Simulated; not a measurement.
# Ti2S4As, r2SCAN: a self-consistent calculation at fixed positions

Program: an electronic-structure code (development build), plane waves with its own PAW datasets. The cell is a crystal's, with a point defect. It was generated, and needn't be a real material.

## Input

Lengths are in Å, energies in eV and positions fractional. Keys for the starting density, mixing and convergence are left out.

```yaml
crystal:
  lattice:
    - [5.401515, 3.151213, -0.036318]
    - [-1.767695, 3.094386, 0.03475]
    - [-0.05953, 0.032853, 5.565933]
  atoms:
    - { symbol: Ti, position: [0.981376, 0.036666, 0.007343] }
    - { symbol: Ti, position: [0.488254, 0.596019, 0.033602] }
    - { symbol: S, position: [0.173521, 0.46425, 0.27364] }
    - { symbol: S, position: [0.668496, 0.969191, 0.259502] }
    - { symbol: S, position: [0.331331, 0.999273, 0.751346] }
    - { symbol: S, position: [0.842599, 0.456213, 0.747927] }
    - { symbol: As, position: [0.478926, 0.466132, 0.510503] }
kpoints:
  mp_grid: { grid: [3, 5, 3], shift: [0.5, 0.0, 0.0] }
magnetization:
  spin_polarized: false
scf:
  occupations: { method: fermi_dirac }
  lower_state_search: "off"
hamiltonian:
  pseudopotentials: { kind: paw }
  xc: r2scan
basis:
  ecutwfc: 500
```

## Result

- Free energy: -13501.6337 eV per cell, -1928.8048 eV per atom (its zero depends on the PAW datasets)
- Energy extrapolated to zero smearing: -13501.5487 eV per cell
- Valence electrons: 63
- k-points at the start of the run: 23
- Spin: not polarised

Electrons near each atom are the smooth valence density's integral over a sphere (radii in Å: Ti 1.40, S 1.32, As 1.40). The spheres may overlap, only waves up to 11 Å⁻¹ are summed, and the values aren't ionic charges.

| Atom | Electrons |
|---|---|
| Ti 1 | 10.95 |
| Ti 2 | 11.22 |
| S 3 | 5.49 |
| S 4 | 5.62 |
| S 5 | 5.56 |
| S 6 | 5.43 |
| As 7 | 14.25 |

Long-wave Fourier components of the smooth valence density, as its integral over the cell times exp(-iG·r), in electrons:

| h k l | d, Å | Re | Im |
|---|---|---|---|
| 1 0 0 | 6.253 | -13.1 | -1.54 |
| 0 0 1 | 5.565 | 5.87 | -1.65 |
| 1 0 -1 | 4.183 | 11.5 | 1.08 |
| 1 0 1 | 4.132 | 11.6 | 3.29 |
| 0 1 0 | 3.563 | -9.41 | -0.49 |
| 2 0 0 | 3.126 | 18.9 | 5.79 |
| 1 1 0 | 3.108 | 17.6 | -2.11 |
| 1 -1 0 | 3.083 | 17.8 | 7.62 |
| 0 1 1 | 3.029 | 12.9 | 4.93 |
| 0 1 -1 | 2.973 | 9.53 | 4.12 |
| 0 0 2 | 2.782 | 13.3 | -3.76 |
| 2 0 -1 | 2.740 | 11.7 | 1.21 |
| 1 1 1 | 2.727 | 10.1 | -7.48 |
| 1 -1 -1 | 2.724 | -6.42 | 9.20 |

This state isn't known to be the ground state.
